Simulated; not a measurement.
# Sn2Ti2Co4, PBE0: a self-consistent calculation at fixed positions

Program: an electronic-structure code (development build), plane waves with its own PAW datasets. The cell is strained, with displaced atoms. It was generated, and needn't be a real material.

## Input

Lengths are in Å, energies in eV and positions fractional. Keys for the starting density, mixing and convergence are left out.

```yaml
crystal:
  lattice:
    - [-2.952876, -0.108256, 2.949773]
    - [2.93263, -0.025742, 2.929528]
    - [0.082514, 5.989163, -0.133999]
  atoms:
    - { symbol: Sn, position: [0.926096, 0.04247, 0.995341] }
    - { symbol: Sn, position: [0.485979, 0.533411, 0.508489] }
    - { symbol: Ti, position: [0.984915, 0.998935, 0.537281] }
    - { symbol: Ti, position: [0.559343, 0.554412, 0.006015] }
    - { symbol: Co, position: [0.941139, 0.518275, 0.268818] }
    - { symbol: Co, position: [0.443034, 0.963993, 0.775467] }
    - { symbol: Co, position: [0.976151, 0.507988, 0.731941] }
    - { symbol: Co, position: [0.498807, 0.013267, 0.315861] }
kpoints:
  mp_grid: { grid: [3, 3, 2], shift: [0, 0, 0] }
magnetization:
  spin_polarized: false
scf:
  occupations: { method: fermi_dirac, width: 0.0811 }
hamiltonian:
  pseudopotentials: { kind: paw }
  xc: pbe0
basis:
  ecutwfc: 420
```

## Result

The hybrid ran on the mesh above. Its free energy and density were then corrected to a 4×4×3 mesh, by adding the change that a PBE run showed between the two meshes.

- Free energy: -37548.1751 eV per cell, -4693.5219 eV per atom (its zero depends on the PAW datasets)
- Valence electrons: 120
- k-points at the start of the run: 10
- Spin: not polarised

Electrons near each atom are the smooth valence density's integral over a sphere (radii in Å: Sn 1.40, Ti 1.40, Co 1.39). The spheres may overlap, only waves up to 11 Å⁻¹ are summed, and the values aren't ionic charges.

| Atom | Electrons |
|---|---|
| Sn 1 | 12.78 |
| Sn 2 | 12.97 |
| Ti 3 | 11.43 |
| Ti 4 | 11.40 |
| Co 5 | 17.23 |
| Co 6 | 17.43 |
| Co 7 | 17.36 |
| Co 8 | 17.18 |

Long-wave Fourier components of the smooth valence density, as the integral over the cell of the density times exp(-iG·r), in electrons:

| h k l | d, Å | Re | Im |
|---|---|---|---|
| 0 0 1 | 5.983 | -7.18 | 4.14 |
| 1 0 0 | 4.170 | -0.69 | 10.1 |
| 0 1 0 | 4.145 | 0.08 | 6.99 |
| 1 0 -1 | 3.507 | -5.00 | 3.09 |
| 0 1 -1 | 3.427 | 5.20 | -3.49 |
| 0 1 1 | 3.388 | -1.07 | 1.57 |
| 1 0 1 | 3.341 | 9.58 | 7.94 |
| 0 0 2 | 2.991 | -15.4 | 9.26 |
| 1 -1 0 | 2.942 | -20.6 | -3.06 |
| 1 1 0 | 2.937 | -19.4 | -13.9 |
| 1 1 -1 | 2.685 | -0.86 | -6.30 |
| 1 -1 -1 | 2.669 | 7.11 | 3.23 |
| 1 -1 1 | 2.612 | 1.04 | 2.84 |
| 1 1 1 | 2.591 | 9.44 | -0.92 |

This state isn't known to be the ground state. Spin polarisation was switched off, and a magnetic state may lie much lower.
